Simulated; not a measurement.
# F6K2IrGa, a composed functional: a self-consistent calculation at fixed positions

Program: an electronic-structure code (development build), plane waves with its own PAW datasets. The cell is a crystal's, with a point defect. It was generated, and needn't be a real material.

## Input

Lengths are in Å, energies in eV and positions fractional. Keys for the starting density, mixing and convergence are left out.

```yaml
crystal:
  lattice:
    - [5.964333, -0.00426, 0.000154]
    - [-2.985856, 5.172072, -0.009194]
    - [0.000124, -0.008457, 4.767658]
  atoms:
    - { symbol: F, position: [0.154987, 0.848591, 0.227984] }
    - { symbol: F, position: [0.143901, 0.328936, 0.221006] }
    - { symbol: F, position: [0.668013, 0.824768, 0.203521] }
    - { symbol: F, position: [0.834176, 0.17549, 0.747809] }
    - { symbol: F, position: [0.342595, 0.184883, 0.776555] }
    - { symbol: F, position: [0.82041, 0.662831, 0.770806] }
    - { symbol: K, position: [0.32983, 0.679801, 0.713754] }
    - { symbol: K, position: [0.652974, 0.33508, 0.311032] }
    - { symbol: Ir, position: [0.00738, 0.003277, 0.017281] }
    - { symbol: Ga, position: [0.87575, 0.971144, 0.473121] }
kpoints:
  mp_grid: { grid: [4, 4, 4], shift: [0.0, 0.0, 0.0] }
magnetization:
  spin_polarized: false
scf:
  occupations: { method: tetrahedron }
  lower_state_search: "off"
hamiltonian:
  pseudopotentials: { kind: paw }
  xc: { exchange: r2scan, correlation: pbesol }
basis:
  ecutwfc: 500
```

## Result

- Free energy: -23716.7353 eV per cell, -2371.6735 eV per atom (its zero depends on the PAW datasets)
- Valence electrons: 90
- k-points at the start of the run: 36
- Spin: not polarised

Electrons near each atom are the smooth valence density's integral over a sphere (radii in Å: F 0.96, K 1.40, Ir 1.40, Ga 1.40). The spheres may overlap, only waves up to 11 Å⁻¹ are summed, and the values aren't ionic charges.

| Atom | Electrons |
|---|---|
| F 1 | 6.82 |
| F 2 | 6.78 |
| F 3 | 6.92 |
| F 4 | 6.78 |
| F 5 | 6.73 |
| F 6 | 6.74 |
| K 7 | 7.81 |
| K 8 | 7.81 |
| Ir 9 | 16.54 |
| Ga 10 | 13.44 |

Long-wave Fourier components of the smooth valence density, as its integral over the cell times exp(-iG·r), in electrons:

| h k l | d, Å | Re | Im |
|---|---|---|---|
| 0 1 0 | 5.170 | 23.9 | 1.10 |
| 1 -1 0 | 5.170 | 23.5 | 4.94 |
| 1 0 0 | 5.163 | 21.3 | 7.96 |
| 0 0 1 | 4.768 | 4.11 | -2.50 |
| 0 1 -1 | 3.511 | 2.90 | 3.52 |
| 1 -1 1 | 3.508 | 7.75 | -8.49 |
| 1 0 -1 | 3.506 | 5.74 | -4.19 |
| 1 -1 -1 | 3.502 | 5.81 | -0.86 |
| 1 0 1 | 3.500 | 6.30 | -12.0 |
| 0 1 1 | 3.499 | 4.86 | -3.99 |
| 1 -2 0 | 2.986 | 17.3 | 2.71 |
| 1 1 0 | 2.982 | 14.3 | 5.59 |
| 2 -1 0 | 2.982 | 10.5 | 10.7 |
| 0 2 0 | 2.585 | -4.51 | 3.93 |

This state isn't known to be the ground state.
